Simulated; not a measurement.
# HfO2, PBE: a self-consistent calculation at fixed positions

Program: an electronic-structure code (development build), plane waves with its own PAW datasets. The cell is strained, with displaced atoms. It was generated, and needn't be a real material.

## Input

Lengths are in Å, energies in eV and positions fractional. Keys for the starting density, mixing and convergence are left out.

```yaml
crystal:
  lattice:
    - [-0.024057, 2.678263, 2.696547]
    - [2.556002, 0.009242, 2.663247]
    - [2.557985, 2.646946, 0.00726]
  atoms:
    - { symbol: Hf, position: [0.073924, 0.999793, 0.96017] }
    - { symbol: O, position: [0.26793, 0.344956, 0.211166] }
    - { symbol: O, position: [0.771108, 0.708212, 0.769197] }
kpoints:
  mp_grid: { grid: [6, 6, 6], shift: [0.0, 0.5, 0.0] }
magnetization:
  spin_polarized: false
scf:
  occupations: { method: fermi_dirac }
  lower_state_search: "off"
hamiltonian:
  pseudopotentials: { kind: paw }
  xc: pbe
basis:
  ecutwfc: 420
```

## Result

- Free energy: -16860.3505 eV per cell, -5620.1168 eV per atom (its zero depends on the PAW datasets)
- Energy extrapolated to zero smearing: -16860.3505 eV per cell
- Valence electrons: 38
- k-points at the start of the run: 108
- Spin: not polarised

Electrons near each atom are the smooth valence density's integral over a sphere (radii in Å: Hf 1.40, O 0.95). The spheres may overlap, only waves up to 11 Å⁻¹ are summed, and the values aren't ionic charges.

| Atom | Electrons |
|---|---|
| Hf 1 | 24.00 |
| O 2 | 5.77 |
| O 3 | 5.74 |

Long-wave Fourier components of the smooth valence density, as its integral over the cell times exp(-iG·r), in electrons:

| h k l | d, Å | Re | Im |
|---|---|---|---|
| 1 0 0 | 3.074 | 15.8 | -7.87 |
| 1 1 1 | 3.037 | 19.2 | -4.17 |
| 0 0 1 | 3.027 | 18.5 | 4.41 |
| 0 1 0 | 3.024 | 13.6 | 0.65 |
| 1 1 0 | 2.676 | 6.93 | -4.97 |
| 1 0 1 | 2.658 | 7.35 | -2.90 |
| 0 1 1 | 2.569 | 7.21 | 4.73 |
| 2 1 1 | 1.900 | 14.1 | -9.09 |
| 0 1 -1 | 1.872 | 15.2 | -3.79 |
| 1 0 -1 | 1.862 | 13.8 | -8.32 |
| 1 -1 0 | 1.855 | 14.8 | -4.72 |
| 1 2 1 | 1.844 | 14.6 | -3.95 |
| 1 1 2 | 1.839 | 16.3 | -0.47 |
| 2 1 0 | 1.619 | 7.03 | -7.90 |

This state isn't known to be the ground state.
